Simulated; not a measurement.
# Cl2H4N4Zn, r2SCAN: a self-consistent calculation at fixed positions

Program: an electronic-structure code (development build), plane waves with its own PAW datasets. The system is an isolated atom, molecule or cluster in a periodic box.

## Input

Lengths are in Å, energies in eV and positions fractional. Keys for the starting density, mixing and convergence are left out.

```yaml
crystal:
  lattice:
    - [14.778697, 0.0, 0.0]
    - [0.0, 15.102486, 0.0]
    - [0.0, 0.0, 14.924782]
  atoms:
    - { symbol: Cl, position: [0.465638835, 0.661038736, 0.539261623] }
    - { symbol: H, position: [0.432352518, 0.463058198, 0.342997156] }
    - { symbol: "N", position: [0.457049005, 0.520544516, 0.35928675] }
    - { symbol: H, position: [0.653612374, 0.586063676, 0.513112042] }
    - { symbol: "N", position: [0.634037719, 0.537013494, 0.464484807] }
    - { symbol: H, position: [0.346387626, 0.40644871, 0.488950297] }
    - { symbol: "N", position: [0.363703079, 0.463559753, 0.539295055] }
    - { symbol: H, position: [0.574298478, 0.532865942, 0.657002844] }
    - { symbol: "N", position: [0.546846375, 0.475924125, 0.637457307] }
    - { symbol: Cl, position: [0.535763895, 0.338961264, 0.4661915] }
    - { symbol: Zn, position: [0.504428981, 0.500871187, 0.501159511] }
kpoints:
  mp_grid: { grid: [1, 1, 1], shift: [0.0, 0.0, 0.0] }
magnetization:
  spin_polarized: false
scf:
  occupations: { method: fermi_dirac, width: 0.0811 }
  lower_state_search: "off"
hamiltonian:
  pseudopotentials: { kind: paw }
  xc: r2scan
basis:
  ecutwfc: 500
```

## Result

- Free energy: -7079.6730 eV per cell, -643.6066 eV per atom (its zero depends on the PAW datasets)
- Energy extrapolated to zero smearing: -7079.4789 eV per cell
- Valence electrons: 50
- k-points at the start of the run: 1
- Spin: not polarised

Electrons near each atom are the smooth valence density's integral over a sphere (radii in Å: Cl 1.28, H 0.66, N 1.02, Zn 1.40). The spheres may overlap, only waves up to 11 Å⁻¹ are summed, and the values aren't ionic charges.

| Atom | Electrons |
|---|---|
| Cl 1 | 6.03 |
| H 2 | 1.06 |
| N 3 | 4.59 |
| H 4 | 0.86 |
| N 5 | 4.52 |
| H 6 | 0.73 |
| N 7 | 4.39 |
| H 8 | 1.01 |
| N 9 | 4.59 |
| Cl 10 | 6.03 |
| Zn 11 | 11.25 |

Long-wave Fourier components of the smooth valence density, as its integral over the cell times exp(-iG·r), in electrons:

| h k l | d, Å | Re | Im |
|---|---|---|---|
| 0 1 0 | 15.102 | -41.7 | -0.08 |
| 0 0 1 | 14.925 | -43.9 | 0.37 |
| 1 0 0 | 14.779 | -43.9 | 0.49 |
| 0 1 1 | 10.616 | 34.8 | -0.16 |
| 0 1 -1 | 10.616 | 37.5 | 0.33 |
| 1 1 0 | 10.563 | 36.7 | -0.43 |
| 1 -1 0 | 10.563 | 35.8 | -0.51 |
| 1 0 1 | 10.501 | 38.0 | -0.75 |
| 1 0 -1 | 10.501 | 38.7 | -0.21 |
| 1 1 1 | 8.622 | -29.5 | 0.60 |
| 1 1 -1 | 8.622 | -33.5 | 0.21 |
| 1 -1 1 | 8.622 | -31.7 | 0.61 |
| 1 -1 -1 | 8.622 | -30.2 | 0.39 |
| 0 2 0 | 7.551 | 25.1 | 0.11 |

This state isn't known to be the ground state.
